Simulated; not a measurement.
# AgSbLi2, PBE: a self-consistent calculation at fixed positions

Program: an electronic-structure code (development build), plane waves with its own PAW datasets. The cell matches entry 1509445 of the Crystallography Open Database, at 1.032 times its volume per atom.

## Input

Lengths are in Å, energies in eV and positions fractional. Keys for the starting density, mixing and convergence are left out.

```yaml
crystal:
  lattice:
    - [0.0, 3.325833, 3.325833]
    - [3.325833, 0.0, 3.325833]
    - [3.325833, 3.325833, 0.0]
  atoms:
    - { symbol: Ag, position: [0.75, 0.75, 0.75] }
    - { symbol: Sb, position: [0.0, 0.0, 0.0] }
    - { symbol: Li, position: [0.25, 0.25, 0.25] }
    - { symbol: Li, position: [0.5, 0.5, 0.5] }
kpoints:
  mp_grid: { grid: [5, 5, 5], shift: [0.0, 0.0, 0.0] }
magnetization:
  spin_polarized: false
scf:
  occupations: { method: fermi_dirac }
  lower_state_search: "off"
hamiltonian:
  pseudopotentials: { kind: paw }
  xc: pbe
basis:
  ecutwfc: 420
```

## Result

- Free energy: -14486.2163 eV per cell, -3621.5541 eV per atom (its zero depends on the PAW datasets)
- Energy extrapolated to zero smearing: -14486.2125 eV per cell
- Valence electrons: 40
- k-points at the start of the run: 10
- Spin: not polarised

Electrons near each atom are the smooth valence density's integral over a sphere (radii in Å: Ag 1.40, Sb 1.40, Li 1.40). The spheres may overlap, only waves up to 11 Å⁻¹ are summed, and the values aren't ionic charges.

| Atom | Electrons |
|---|---|
| Ag 1 | 18.07 |
| Sb 2 | 13.18 |
| Li 3 | 2.65 |
| Li 4 | 2.56 |

Long-wave Fourier components of the smooth valence density, as its integral over the cell times exp(-iG·r), in electrons:

| h k l | d, Å | Re | Im |
|---|---|---|---|
| 1 1 1 | 3.840 | 8.58 | -12.6 |
| 0 0 1 | 3.840 | 8.58 | 12.6 |
| 0 1 0 | 3.840 | 8.58 | 12.6 |
| 1 0 0 | 3.840 | 8.58 | 12.6 |
| 0 1 1 | 3.326 | -3.89 | 0.00 |
| 1 0 1 | 3.326 | -3.89 | 0.00 |
| 1 1 0 | 3.326 | -3.89 | 0.00 |
| 1 1 2 | 2.352 | 20.3 | 0.00 |
| 1 -1 0 | 2.352 | 20.3 | 0.00 |
| 0 1 -1 | 2.352 | 20.3 | 0.00 |
| 1 0 -1 | 2.352 | 20.3 | 0.00 |
| 1 2 1 | 2.352 | 20.3 | 0.00 |
| 2 1 1 | 2.352 | 20.3 | 0.00 |
| 0 1 2 | 2.006 | 4.33 | -6.87 |

This state isn't known to be the ground state.
